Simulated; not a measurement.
# Ti3P6Ni, r2SCAN: a self-consistent calculation at fixed positions

Program: an electronic-structure code (development build), plane waves with its own PAW datasets. The cell is a known structure type with other elements put in, then strained and with its atoms displaced. It was generated, and needn't be a real material.

## Input

Lengths are in Å, energies in eV and positions fractional. Keys for the starting density, mixing and convergence are left out.

```yaml
crystal:
  lattice:
    - [5.648113, -0.003839, -0.013634]
    - [-2.838289, 1.632426, 5.423129]
    - [2.827381, -4.896212, -0.005986]
  atoms:
    - { symbol: Ti, position: [0.33819, 0.006284, 0.333518], spin: 1.0 }
    - { symbol: Ti, position: [0.678222, 0.998432, 0.656513], spin: 1.0 }
    - { symbol: P, position: [0.578735, 0.756863, 0.245711] }
    - { symbol: P, position: [0.247397, 0.750484, 0.922965] }
    - { symbol: P, position: [0.89992, 0.759634, 0.598342] }
    - { symbol: P, position: [0.420081, 0.26326, 0.751916] }
    - { symbol: P, position: [0.771734, 0.274356, 0.080473] }
    - { symbol: P, position: [0.064916, 0.243624, 0.400985] }
    - { symbol: Ti, position: [0.977949, 0.994961, 0.003032], spin: 1.0 }
    - { symbol: Ni, position: [0.517172, 0.496526, 0.476359], spin: 2.0 }
kpoints:
  mp_grid: { grid: [4, 4, 4], shift: [0.5, 0.0, 0.0] }
magnetization:
  spin_polarized: true
scf:
  occupations: { method: fermi_dirac }
hamiltonian:
  pseudopotentials: { kind: paw }
  xc: r2scan
basis:
  ecutwfc: 500
```

## Result

- Free energy: -17916.7623 eV per cell, -1791.6762 eV per atom (its zero depends on the PAW datasets)
- Energy extrapolated to zero smearing: -17916.6682 eV per cell
- Valence electrons: 84
- k-points at the start of the run: 32
- Spin: collinear, with every site's spin moment under 0.01 μB

Electrons near each atom are the smooth valence density's integral over a sphere (radii in Å: Ti 1.40, P 1.39, Ni 1.38). The spheres may overlap, only waves up to 11 Å⁻¹ are summed, and the values aren't ionic charges.

| Atom | Electrons |
|---|---|
| Ti 1 | 11.67 |
| Ti 2 | 11.80 |
| P 3 | 4.91 |
| P 4 | 4.68 |
| P 5 | 4.96 |
| P 6 | 4.66 |
| P 7 | 4.79 |
| P 8 | 4.81 |
| Ti 9 | 11.85 |
| Ni 10 | 18.20 |

Long-wave Fourier components of the smooth valence density, as its integral over the cell times exp(-iG·r), in electrons:

| h k l | d, Å | Re | Im |
|---|---|---|---|
| 0 1 0 | 5.417 | 13.6 | -0.26 |
| 1 -1 1 | 4.692 | -15.8 | 1.03 |
| 0 0 1 | 4.687 | -15.6 | -2.94 |
| 1 0 0 | 4.676 | -15.0 | 4.14 |
| 1 -1 0 | 4.197 | 16.1 | -0.20 |
| 0 1 -1 | 4.192 | 14.8 | -0.83 |
| 1 0 1 | 4.185 | 15.5 | 1.06 |
| 1 -2 1 | 3.132 | 13.8 | 0.43 |
| 0 1 1 | 3.126 | 12.3 | 2.29 |
| 1 1 0 | 3.118 | 13.9 | 0.05 |
| 1 -1 2 | 2.827 | 29.0 | 2.65 |
| 2 -1 1 | 2.824 | 29.3 | -0.80 |
| 1 0 -1 | 2.824 | 29.6 | -3.51 |
| 1 -2 0 | 2.712 | -11.6 | 2.72 |

This state isn't known to be the ground state.
